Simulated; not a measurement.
# MnS, B3LYP: a self-consistent calculation at fixed positions

Program: an electronic-structure code (development build), plane waves with its own PAW datasets. The cell is a known structure type with other elements put in, then strained and with its atoms displaced. It was generated, and needn't be a real material.

## Input

Lengths are in Å, energies in eV and positions fractional. Keys for the starting density, mixing and convergence are left out.

```yaml
crystal:
  lattice:
    - [-0.055382, 2.561186, 2.600352]
    - [2.595389, -0.062933, 2.607903]
    - [2.636493, 2.60984, -0.104037]
  atoms:
    - { symbol: Mn, position: [0.063918, 0.049656, 0.898625], spin: 4.5 }
    - { symbol: S, position: [0.498721, 0.429801, 0.535287], spin: 0.0 }
kpoints:
  mp_grid: { grid: [6, 6, 6], shift: [0, 0, 0] }
magnetization:
  spin_polarized: true
scf:
  occupations: { method: fermi_dirac, width: 0.0379 }
hamiltonian:
  pseudopotentials: { kind: paw }
  xc: b3lyp
basis:
  ecutwfc: 420
```

## Result

- Free energy: -4813.0351 eV per cell, -2406.5175 eV per atom (its zero depends on the PAW datasets)
- Energy extrapolated to zero smearing: -4813.0351 eV per cell
- Valence electrons: 21
- k-points at the start of the run: 112
- Spin: collinear
- Total spin moment of the cell: about 5.0 μB

Electrons near each atom are the smooth valence density's integral over a sphere (radii in Å: Mn 1.40, S 1.32). The spheres may overlap, only waves up to 11 Å⁻¹ are summed, and the values aren't ionic charges. The spin moments are the program's own, from other spheres that don't overlap.

| Atom | Electrons | Spin moment, μB |
|---|---|---|
| Mn 1 | 14.11 | 4.11 |
| S 2 | 5.59 | 0.15 |

Long-wave Fourier components of the smooth valence density, as its integral over the cell times exp(-iG·r), in electrons:

| h k l | d, Å | Re | Im |
|---|---|---|---|
| 0 0 1 | 3.121 | 5.64 | 6.99 |
| 0 1 0 | 3.058 | 7.39 | -4.46 |
| 1 0 0 | 3.045 | 6.77 | -4.12 |
| 1 1 1 | 2.961 | 7.62 | -1.41 |
| 1 1 0 | 2.653 | 9.09 | -5.35 |
| 0 1 1 | 2.642 | 11.1 | 3.51 |
| 1 0 1 | 2.615 | 11.2 | 1.78 |
| 1 0 -1 | 1.907 | 4.26 | -6.09 |
| 0 1 -1 | 1.903 | 4.66 | -5.50 |
| 1 -1 0 | 1.865 | 7.54 | -0.86 |
| 1 1 2 | 1.853 | 6.47 | 3.74 |
| 1 2 1 | 1.839 | 6.80 | -2.34 |
| 2 1 1 | 1.824 | 6.54 | -3.05 |
| 1 1 -1 | 1.632 | 1.26 | -5.95 |

This state isn't known to be the ground state.
